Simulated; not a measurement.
# SiP, PBE: a self-consistent calculation at fixed positions

Program: an electronic-structure code (development build), plane waves with its own PAW datasets. The cell is a known structure type with other elements put in, then strained and with its atoms displaced. It was generated, and needn't be a real material.

## Input

Lengths are in Å, energies in eV and positions fractional. Keys for the starting density, mixing and convergence are left out.

```yaml
crystal:
  lattice:
    - [0.016889, 2.676847, 2.700024]
    - [2.680269, -0.003707, 2.72062]
    - [2.664776, 2.68195, 0.011786]
  atoms:
    - { symbol: Si, position: [0.972836, 0.961216, 0.996807] }
    - { symbol: P, position: [0.231067, 0.232736, 0.253986] }
kpoints:
  mp_grid: { grid: [6, 6, 6], shift: [0.0, 0.0, 0.5] }
magnetization:
  spin_polarized: false
scf:
  occupations: { method: fermi_dirac }
  lower_state_search: "off"
hamiltonian:
  pseudopotentials: { kind: paw }
  xc: pbe
basis:
  ecutwfc: 420
```

## Result

- Free energy: -1391.0413 eV per cell, -695.5206 eV per atom (its zero depends on the PAW datasets)
- Energy extrapolated to zero smearing: -1391.0149 eV per cell
- Valence electrons: 9
- k-points at the start of the run: 108
- Spin: not polarised

Electrons near each atom are the smooth valence density's integral over a sphere (radii in Å: Si 1.40, P 1.39). The spheres may overlap, only waves up to 11 Å⁻¹ are summed, and the values aren't ionic charges.

| Atom | Electrons |
|---|---|
| Si 1 | 3.52 |
| P 2 | 4.76 |

Long-wave Fourier components of the smooth valence density, as its integral over the cell times exp(-iG·r), in electrons:

| h k l | d, Å | Re | Im |
|---|---|---|---|
| 0 1 0 | 3.113 | 1.30 | -1.61 |
| 1 1 1 | 3.108 | 0.65 | 2.34 |
| 0 0 1 | 3.090 | 1.07 | -1.86 |
| 1 0 0 | 3.082 | 1.31 | -1.67 |
| 1 1 0 | 2.704 | -0.66 | 0.00 |
| 1 0 1 | 2.681 | -0.63 | 0.01 |
| 0 1 1 | 2.664 | -0.64 | 0.08 |
| 1 2 1 | 1.909 | 0.18 | 0.06 |
| 0 1 -1 | 1.907 | 0.17 | 0.02 |
| 2 1 1 | 1.901 | 0.17 | 0.06 |
| 1 1 2 | 1.890 | 0.14 | 0.02 |
| 1 -1 0 | 1.889 | 0.13 | 0.00 |
| 1 0 -1 | 1.886 | 0.11 | 0.02 |
| 1 2 0 | 1.634 | -0.11 | -0.25 |

This state isn't known to be the ground state.
